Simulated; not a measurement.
# Br4Rb2I2Pd, a composed functional: a self-consistent calculation at fixed positions

Program: an electronic-structure code (development build), plane waves with its own PAW datasets. The cell is strained, with displaced atoms. It was generated, and needn't be a real material.

## Input

Lengths are in Å, energies in eV and positions fractional. Keys for the starting density, mixing and convergence are left out.

```yaml
crystal:
  lattice:
    - [-4.204348, 4.204472, 4.506716]
    - [4.207219, -4.208252, 4.512915]
    - [4.207077, 4.210981, -4.510239]
  atoms:
    - { symbol: Br, position: [0.206247, 0.22726, 0.419046] }
    - { symbol: Br, position: [0.216857, 0.791666, 0.010897] }
    - { symbol: Br, position: [0.802804, 0.81951, 0.618975] }
    - { symbol: Br, position: [0.821011, 0.218741, 0.00454] }
    - { symbol: Rb, position: [0.256353, 0.77154, 0.516683] }
    - { symbol: Rb, position: [0.750393, 0.248222, 0.515268] }
    - { symbol: I, position: [0.348141, 0.329261, 0.995439] }
    - { symbol: I, position: [0.667735, 0.665765, 0.022024] }
    - { symbol: Pd, position: [0.011449, 0.000654, 0.991337] }
kpoints:
  mp_grid: { grid: [3, 3, 3], shift: [0.5, 0.5, 0.5] }
magnetization:
  spin_polarized: false
scf:
  occupations: { method: gaussian, width: 0.0958 }
  lower_state_search: "off"
hamiltonian:
  pseudopotentials: { kind: paw }
  xc:
    exchange: { pbe: { weight: 1.0, kappa: 0.69, mu: 0.1601 } }
    correlation: lyp
basis:
  ecutwfc: 420
```

## Result

- Free energy: -39293.5809 eV per cell, -4365.9534 eV per atom (its zero depends on the PAW datasets)
- Energy extrapolated to zero smearing: -39293.5809 eV per cell
- Valence electrons: 98
- k-points at the start of the run: 14
- Spin: not polarised

Electrons near each atom are the smooth valence density's integral over a sphere (radii in Å: Br 1.40, Rb 1.40, I 1.40, Pd 1.40). The spheres may overlap, only waves up to 11 Å⁻¹ are summed, and the values aren't ionic charges.

| Atom | Electrons |
|---|---|
| Br 1 | 6.05 |
| Br 2 | 6.07 |
| Br 3 | 6.26 |
| Br 4 | 6.09 |
| Rb 5 | 7.41 |
| Rb 6 | 7.41 |
| I 7 | 15.01 |
| I 8 | 15.01 |
| Pd 9 | 17.47 |

Long-wave Fourier components of the smooth valence density, as its integral over the cell times exp(-iG·r), in electrons:

| h k l | d, Å | Re | Im |
|---|---|---|---|
| 0 1 -1 | 6.156 | 4.61 | -2.15 |
| 0 1 0 | 6.155 | 8.36 | -0.95 |
| 1 0 -1 | 6.151 | 5.73 | -1.99 |
| 1 0 0 | 6.151 | 6.93 | -0.92 |
| 0 0 1 | 5.952 | 33.1 | 1.20 |
| 1 -1 0 | 5.948 | 32.6 | -1.40 |
| 1 1 -1 | 4.510 | 10.7 | -3.84 |
| 1 -1 1 | 4.208 | 35.8 | -2.89 |
| 1 -1 -1 | 4.207 | 35.7 | -1.81 |
| 0 2 -1 | 3.595 | 13.3 | -3.13 |
| 1 1 -2 | 3.595 | 16.9 | -2.57 |
| 1 1 0 | 3.594 | 13.3 | -1.48 |
| 2 0 -1 | 3.592 | 16.5 | -0.07 |
| 0 1 -2 | 3.474 | -5.37 | -3.61 |

This state isn't known to be the ground state.
